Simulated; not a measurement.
# S8NiFeRe4Cu, LDA: a self-consistent calculation at fixed positions

Program: an electronic-structure code (development build), plane waves with its own PAW datasets. The cell is a crystal's, with a point defect. It was generated, and needn't be a real material.

## Input

Lengths are in Å, energies in eV and positions fractional. Keys for the starting density, mixing and convergence are left out.

```yaml
crystal:
  lattice:
    - [-0.117947, 4.910445, 5.185345]
    - [5.024772, -0.14505, 5.212448]
    - [4.704469, 4.617246, 0.175253]
  atoms:
    - { symbol: S, position: [0.598215, 0.60776, 0.625225] }
    - { symbol: S, position: [0.191461, 0.579859, 0.650688] }
    - { symbol: S, position: [0.618993, 0.578245, 0.148119] }
    - { symbol: S, position: [0.602341, 0.154129, 0.621003] }
    - { symbol: S, position: [0.105026, 0.122277, 0.130693] }
    - { symbol: S, position: [0.626374, 0.148062, 0.115387] }
    - { symbol: S, position: [0.15007, 0.119625, 0.607445] }
    - { symbol: S, position: [0.157124, 0.610544, 0.148893] }
    - { symbol: Ni, position: [0.735832, 0.752131, 0.735195] }
    - { symbol: Fe, position: [0.99424, 0.975292, 0.032149] }
    - { symbol: Re, position: [0.367853, 0.37991, 0.383375] }
    - { symbol: Re, position: [0.837583, 0.335716, 0.42818] }
    - { symbol: Re, position: [0.417234, 0.335896, 0.837762] }
    - { symbol: Re, position: [0.423801, 0.826565, 0.385322] }
    - { symbol: Cu, position: [0.018872, 0.87371, 0.362406] }
kpoints:
  mp_grid: { grid: [3, 3, 4], shift: [0.0, 0.0, 0.0] }
magnetization:
  spin_polarized: false
scf:
  occupations: { method: tetrahedron }
  lower_state_search: "off"
hamiltonian:
  pseudopotentials: { kind: paw }
  xc: lda
total_charge: -1
basis:
  ecutwfc: 420
```

## Result

- Free energy: -66117.9737 eV per cell, -4407.8649 eV per atom (its zero depends on the PAW datasets)
- Valence electrons: 162
- k-points at the start of the run: 19
- Spin: not polarised

Electrons near each atom are the smooth valence density's integral over a sphere (radii in Å: S 1.32, Ni 1.38, Fe 1.40, Re 1.40, Cu 1.40). The spheres may overlap, only waves up to 11 Å⁻¹ are summed, and the values aren't ionic charges.

| Atom | Electrons |
|---|---|
| S 1 | 6.21 |
| S 2 | 6.09 |
| S 3 | 5.71 |
| S 4 | 6.58 |
| S 5 | 6.18 |
| S 6 | 5.60 |
| S 7 | 5.49 |
| S 8 | 5.72 |
| Ni 9 | 17.76 |
| Fe 10 | 16.86 |
| Re 11 | 14.34 |
| Re 12 | 14.02 |
| Re 13 | 14.72 |
| Re 14 | 14.10 |
| Cu 15 | 19.95 |

Long-wave Fourier components of the smooth valence density, as its integral over the cell times exp(-iG·r), in electrons:

| h k l | d, Å | Re | Im |
|---|---|---|---|
| 0 1 0 | 5.909 | 7.27 | 8.45 |
| 1 0 0 | 5.871 | 2.73 | 1.38 |
| 1 1 1 | 5.666 | -3.28 | -19.7 |
| 0 0 1 | 5.410 | -22.5 | -11.7 |
| 1 1 0 | 5.106 | 21.4 | 13.8 |
| 0 1 1 | 4.905 | 9.91 | -17.3 |
| 1 0 1 | 4.820 | -8.44 | -17.7 |
| 1 2 1 | 3.615 | 36.2 | -0.34 |
| 1 -1 0 | 3.605 | 38.1 | -9.93 |
| 2 1 1 | 3.563 | 25.2 | -19.7 |
| 1 0 -1 | 3.465 | 20.5 | 16.4 |
| 0 1 -1 | 3.449 | 9.69 | 5.81 |
| 1 1 2 | 3.292 | 14.5 | 1.08 |
| 2 2 1 | 3.088 | 25.6 | 16.0 |

This state isn't known to be the ground state.
